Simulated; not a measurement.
# PdRb2Cl6, PBE: a self-consistent calculation at fixed positions

Program: an electronic-structure code (development build), plane waves with its own PAW datasets. The cell matches entry 1010889 of the Crystallography Open Database, at 1.038 times its volume per atom.

## Input

Lengths are in Å, energies in eV and positions fractional. Keys for the starting density, mixing and convergence are left out.

```yaml
crystal:
  lattice:
    - [0.0, 5.05695, 5.05695]
    - [5.05695, 0.0, 5.05695]
    - [5.05695, 5.05695, 0.0]
  atoms:
    - { symbol: Pd, position: [0.0, 0.0, 0.0] }
    - { symbol: Rb, position: [0.25, 0.25, 0.25] }
    - { symbol: Rb, position: [0.75, 0.75, 0.75] }
    - { symbol: Cl, position: [0.76, 0.24, 0.24] }
    - { symbol: Cl, position: [0.24, 0.76, 0.24] }
    - { symbol: Cl, position: [0.24, 0.76, 0.76] }
    - { symbol: Cl, position: [0.76, 0.24, 0.76] }
    - { symbol: Cl, position: [0.24, 0.24, 0.76] }
    - { symbol: Cl, position: [0.76, 0.76, 0.24] }
kpoints:
  mp_grid: { grid: [3, 3, 3], shift: [0.0, 0.0, 0.0] }
magnetization:
  spin_polarized: false
scf:
  occupations: { method: tetrahedron }
  lower_state_search: "off"
hamiltonian:
  pseudopotentials: { kind: paw }
  xc: pbe
basis:
  ecutwfc: 420
```

## Result

- Free energy: -19995.0353 eV per cell, -2221.6706 eV per atom (its zero depends on the PAW datasets)
- Valence electrons: 78
- k-points at the start of the run: 4
- Spin: not polarised

Electrons near each atom are the smooth valence density's integral over a sphere (radii in Å: Pd 1.40, Rb 1.40, Cl 1.28). The spheres may overlap, only waves up to 11 Å⁻¹ are summed, and the values aren't ionic charges.

| Atom | Electrons |
|---|---|
| Pd 1 | 17.16 |
| Rb 2 | 7.44 |
| Rb 3 | 7.44 |
| Cl 4 | 6.14 |
| Cl 5 | 6.14 |
| Cl 6 | 6.14 |
| Cl 7 | 6.14 |
| Cl 8 | 6.14 |
| Cl 9 | 6.14 |

Long-wave Fourier components of the smooth valence density, as its integral over the cell times exp(-iG·r), in electrons:

| h k l | d, Å | Re | Im |
|---|---|---|---|
| 1 1 1 | 5.839 | 17.9 | 0.00 |
| 0 0 1 | 5.839 | 17.9 | 0.00 |
| 0 1 0 | 5.839 | 17.9 | 0.00 |
| 1 0 0 | 5.839 | 17.9 | 0.00 |
| 0 1 1 | 5.057 | 13.0 | 0.00 |
| 1 0 1 | 5.057 | 13.0 | 0.00 |
| 1 1 0 | 5.057 | 13.0 | 0.00 |
| 1 1 2 | 3.576 | 14.3 | 0.00 |
| 1 -1 0 | 3.576 | 14.3 | 0.00 |
| 1 2 1 | 3.576 | 14.3 | 0.00 |
| 2 1 1 | 3.576 | 14.3 | 0.00 |
| 0 1 -1 | 3.576 | 14.3 | 0.00 |
| 1 0 -1 | 3.576 | 14.3 | 0.00 |
| 0 2 1 | 3.050 | 11.2 | 0.00 |

This state isn't known to be the ground state.
